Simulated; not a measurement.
# Sb2Nb4Sn, a composed functional: a self-consistent calculation at fixed positions

Program: an electronic-structure code (development build), plane waves with its own PAW datasets. The cell is disordered. It was generated, and needn't be a real material.

## Input

Lengths are in Å, energies in eV and positions fractional. Keys for the starting density, mixing and convergence are left out.

```yaml
crystal:
  lattice:
    - [4.685679, 0.33268, -0.126599]
    - [-0.28189, 5.976268, -1.026732]
    - [-0.153035, -0.644602, 5.918679]
  atoms:
    - { symbol: Sb, position: [0.103523, 0.154782, 0.893142] }
    - { symbol: Sb, position: [0.614942, 0.281437, 0.70311] }
    - { symbol: Nb, position: [0.839693, 0.725586, 0.873093] }
    - { symbol: Nb, position: [0.685526, 0.151524, 0.213673] }
    - { symbol: Sn, position: [0.914816, 0.588821, 0.393713] }
    - { symbol: Nb, position: [0.394501, 0.556754, 0.11976] }
    - { symbol: Nb, position: [0.207903, 0.991485, 0.421322] }
kpoints:
  mp_grid: { grid: [4, 3, 3], shift: [0.5, 0.5, 0.5] }
magnetization:
  spin_polarized: false
scf:
  occupations: { method: fermi_dirac, width: 0.0942 }
  lower_state_search: "off"
hamiltonian:
  pseudopotentials: { kind: paw }
  xc:
    exchange: { pbe: { weight: 1.0, kappa: 0.947, mu: 0.1604 } }
    correlation: lda
basis:
  ecutwfc: 420
```

## Result

- Free energy: -37249.4242 eV per cell, -5321.3463 eV per atom (its zero depends on the PAW datasets)
- Energy extrapolated to zero smearing: -37249.2937 eV per cell
- Valence electrons: 96
- k-points at the start of the run: 18
- Spin: not polarised

Electrons near each atom are the smooth valence density's integral over a sphere (radii in Å: Sb 1.40, Nb 1.40, Sn 1.40). The spheres may overlap, only waves up to 11 Å⁻¹ are summed, and the values aren't ionic charges.

| Atom | Electrons |
|---|---|
| Sb 1 | 13.41 |
| Sb 2 | 13.40 |
| Nb 3 | 11.24 |
| Nb 4 | 11.40 |
| Sn 5 | 12.51 |
| Nb 6 | 11.39 |
| Nb 7 | 11.33 |

Long-wave Fourier components of the smooth valence density, as its integral over the cell times exp(-iG·r), in electrons:

| h k l | d, Å | Re | Im |
|---|---|---|---|
| 0 1 0 | 5.839 | -0.14 | -10.5 |
| 0 0 1 | 5.720 | 5.26 | -2.53 |
| 0 1 -1 | 4.790 | -10.6 | -4.53 |
| 1 0 0 | 4.690 | 6.14 | 7.99 |
| 1 0 -1 | 3.728 | 2.30 | -3.19 |
| 1 1 0 | 3.678 | 5.41 | 1.15 |
| 1 -1 0 | 3.635 | 4.37 | -18.7 |
| 0 1 1 | 3.622 | 6.69 | 0.67 |
| 1 0 1 | 3.534 | -6.26 | 1.43 |
| 1 1 -1 | 3.448 | 0.75 | 4.80 |
| 1 -1 1 | 3.262 | 22.5 | 30.2 |
| 0 2 -1 | 2.945 | -0.10 | 12.7 |
| 0 2 0 | 2.919 | -4.58 | -23.7 |
| 1 -1 -1 | 2.905 | 7.61 | 6.92 |

This state isn't known to be the ground state.
